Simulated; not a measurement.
# Rh3Pa, a composed functional: a self-consistent calculation at fixed positions

Program: an electronic-structure code (development build), plane waves with its own PAW datasets. The cell is strained, with displaced atoms. It was generated, and needn't be a real material.

## Input

Lengths are in Å, energies in eV and positions fractional. Keys for the starting density, mixing and convergence are left out.

```yaml
crystal:
  lattice:
    - [4.089755, -0.024524, 0.005202]
    - [-0.024524, 4.022765, -0.001943]
    - [0.005202, -0.001943, 4.086819]
  atoms:
    - { symbol: Rh, position: [0.008509, 0.494995, 0.498526] }
    - { symbol: Rh, position: [0.483404, 0.030897, 0.507287] }
    - { symbol: Rh, position: [0.537244, 0.507268, 0.001732] }
    - { symbol: Pa, position: [0.001173, 0.010683, 0.988] }
kpoints:
  mp_grid: { grid: [5, 5, 5], shift: [0.0, 0.0, 0.0] }
magnetization:
  spin_polarized: false
scf:
  occupations: { method: fermi_dirac }
  lower_state_search: "off"
hamiltonian:
  pseudopotentials: { kind: paw }
  xc: { exchange: b88, correlation: lda }
basis:
  ecutwfc: 420
```

## Result

- Free energy: -33220.8100 eV per cell, -8305.2025 eV per atom (its zero depends on the PAW datasets)
- Energy extrapolated to zero smearing: -33220.7482 eV per cell
- Valence electrons: 64
- k-points at the start of the run: 63
- Spin: not polarised

Electrons near each atom are the smooth valence density's integral over a sphere (radii in Å: Rh 1.40, Pa 1.40). The spheres may overlap, only waves up to 11 Å⁻¹ are summed, and the values aren't ionic charges.

| Atom | Electrons |
|---|---|
| Rh 1 | 16.45 |
| Rh 2 | 16.44 |
| Rh 3 | 16.45 |
| Pa 4 | 9.98 |

Long-wave Fourier components of the smooth valence density, as its integral over the cell times exp(-iG·r), in electrons:

| h k l | d, Å | Re | Im |
|---|---|---|---|
| 1 0 0 | 4.090 | -5.45 | 0.94 |
| 0 0 1 | 4.087 | -5.87 | 0.91 |
| 0 1 0 | 4.022 | -6.12 | -2.82 |
| 1 0 1 | 2.894 | -5.73 | 3.95 |
| 1 0 -1 | 2.887 | -5.88 | 4.18 |
| 1 -1 0 | 2.885 | -5.71 | -3.87 |
| 0 1 -1 | 2.868 | -5.95 | 1.48 |
| 0 1 1 | 2.865 | -5.71 | 3.51 |
| 1 1 0 | 2.851 | -6.39 | -2.06 |
| 1 -1 1 | 2.360 | 27.5 | 0.17 |
| 1 -1 -1 | 2.354 | 27.2 | 0.52 |
| 1 1 1 | 2.339 | 27.2 | -3.62 |
| 1 1 -1 | 2.337 | 27.3 | -3.23 |
| 2 0 0 | 2.045 | 21.6 | -2.45 |

This state isn't known to be the ground state.
